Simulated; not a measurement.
# Ca3NP, a composed functional: a self-consistent calculation at fixed positions

Program: an electronic-structure code (development build), plane waves with its own PAW datasets. The cell is strained, with displaced atoms. It was generated, and needn't be a real material.

## Input

Lengths are in Å, energies in eV and positions fractional. Keys for the starting density, mixing and convergence are left out.

```yaml
crystal:
  lattice:
    - [4.826335, 0.009675, -0.018263]
    - [0.009675, 4.712749, 0.005422]
    - [-0.018263, 0.005422, 4.801993]
  atoms:
    - { symbol: Ca, position: [0.984626, 0.521393, 0.522288] }
    - { symbol: Ca, position: [0.50268, 0.989101, 0.558116] }
    - { symbol: Ca, position: [0.515911, 0.554996, 0.958876] }
    - { symbol: "N", position: [0.518734, 0.457942, 0.546008] }
    - { symbol: P, position: [0.989643, 0.010394, 0.948017] }
kpoints:
  mp_grid: { grid: [2, 2, 2], shift: [0, 0, 0] }
magnetization:
  spin_polarized: false
scf:
  occupations: { method: fermi_dirac }
hamiltonian:
  pseudopotentials: { kind: paw }
  xc:
    exchange: pbe
    correlation: pbe
    exx: { coeff: 0.224, omega: 0.211 }
basis:
  ecutwfc: 420
```

## Result

The hybrid ran on the mesh above. Its free energy and density were then corrected to a 4×4×4 mesh, by adding the change that a PBE run showed between the two meshes.

- Free energy: -6596.6540 eV per cell, -1319.3308 eV per atom (its zero depends on the PAW datasets)
- Valence electrons: 40
- k-points at the start of the run: 8
- Spin: not polarised

Electrons near each atom are the smooth valence density's integral over a sphere (radii in Å: Ca 1.40, N 1.02, P 1.39). The spheres may overlap, only waves up to 11 Å⁻¹ are summed, and the values aren't ionic charges.

| Atom | Electrons |
|---|---|
| Ca 1 | 8.53 |
| Ca 2 | 8.62 |
| Ca 3 | 8.75 |
| N 4 | 4.90 |
| P 5 | 4.33 |

Long-wave Fourier components of the smooth valence density, as its integral over the cell times exp(-iG·r), in electrons:

| h k l | d, Å | Re | Im |
|---|---|---|---|
| 1 0 0 | 4.826 | -8.64 | 2.42 |
| 0 0 1 | 4.802 | -8.30 | 8.25 |
| 0 1 0 | 4.713 | -7.98 | 2.63 |
| 1 0 -1 | 3.417 | 0.28 | 2.90 |
| 1 0 1 | 3.391 | -0.68 | -3.68 |
| 1 1 0 | 3.379 | -0.40 | -2.15 |
| 0 1 1 | 3.367 | 0.11 | 1.21 |
| 1 -1 0 | 3.365 | -0.07 | -0.57 |
| 0 1 -1 | 3.360 | 1.08 | 2.16 |
| 1 1 -1 | 2.768 | 12.3 | -2.59 |
| 1 -1 -1 | 2.765 | 13.3 | 3.30 |
| 1 1 1 | 2.759 | 13.3 | -2.58 |
| 1 -1 1 | 2.747 | 13.1 | 3.40 |
| 2 0 0 | 2.413 | 17.1 | -0.79 |

This state isn't known to be the ground state.
